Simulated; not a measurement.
# Ni3S2Pb2, r2SCAN: a self-consistent calculation at fixed positions

Program: an electronic-structure code (development build), plane waves with its own PAW datasets. The cell is a known structure type with other elements put in, at an estimated volume. It was generated, and needn't be a real material.

## Input

Lengths are in Å, energies in eV and positions fractional. Keys for the starting density, mixing and convergence are left out.

```yaml
crystal:
  lattice:
    - [2.7830085, 4.82030763, 0.0]
    - [-2.7830085, 4.82030763, 0.0]
    - [0.0, -3.21353842, 4.71902979]
  atoms:
    - { symbol: Ni, position: [0.0, 0.0, 0.5] }
    - { symbol: Ni, position: [0.5, 0.0, 0.5] }
    - { symbol: Ni, position: [0.0, 0.5, 0.5] }
    - { symbol: S, position: [0.2809, 0.2809, 0.8427] }
    - { symbol: S, position: [0.7191, 0.7191, 0.1573] }
    - { symbol: Pb, position: [0.5, 0.5, 0.5] }
    - { symbol: Pb, position: [0.0, 0.0, 0.0] }
kpoints:
  mp_grid: { grid: [4, 4, 4], shift: [0.0, 0.0, 0.5] }
magnetization:
  spin_polarized: false
scf:
  occupations: { method: fermi_dirac }
  lower_state_search: "off"
hamiltonian:
  pseudopotentials: { kind: paw }
  xc: r2scan
basis:
  ecutwfc: 500
```

## Result

- Free energy: -43191.5903 eV per cell, -6170.2272 eV per atom (its zero depends on the PAW datasets)
- Energy extrapolated to zero smearing: -43191.5344 eV per cell
- Valence electrons: 94
- k-points at the start of the run: 10
- Spin: not polarised

Electrons near each atom are the smooth valence density's integral over a sphere (radii in Å: Ni 1.38, S 1.32, Pb 1.40). The spheres may overlap, only waves up to 11 Å⁻¹ are summed, and the values aren't ionic charges.

| Atom | Electrons |
|---|---|
| Ni 1 | 17.71 |
| Ni 2 | 17.71 |
| Ni 3 | 17.71 |
| S 4 | 5.40 |
| S 5 | 5.40 |
| Pb 6 | 12.01 |
| Pb 7 | 11.93 |

Long-wave Fourier components of the smooth valence density, as its integral over the cell times exp(-iG·r), in electrons:

| h k l | d, Å | Re | Im |
|---|---|---|---|
| 0 0 1 | 4.719 | -43.1 | 0.00 |
| 1 1 -1 | 4.563 | 14.2 | 0.00 |
| 0 1 0 | 4.563 | 14.2 | 0.00 |
| 1 0 0 | 4.563 | 14.2 | 0.00 |
| 0 1 -1 | 3.984 | -3.21 | 0.00 |
| 1 0 -1 | 3.984 | -3.21 | 0.00 |
| 1 1 0 | 3.984 | -3.21 | 0.00 |
| 0 1 1 | 2.853 | 4.21 | 0.00 |
| 1 0 1 | 2.853 | 4.21 | 0.00 |
| 1 1 -2 | 2.853 | 4.21 | 0.00 |
| 1 2 -1 | 2.783 | 5.08 | 0.00 |
| 2 1 -1 | 2.783 | 5.08 | 0.00 |
| 1 -1 0 | 2.783 | 5.08 | 0.00 |
| 0 1 -2 | 2.441 | 9.19 | 0.00 |

This state isn't known to be the ground state.
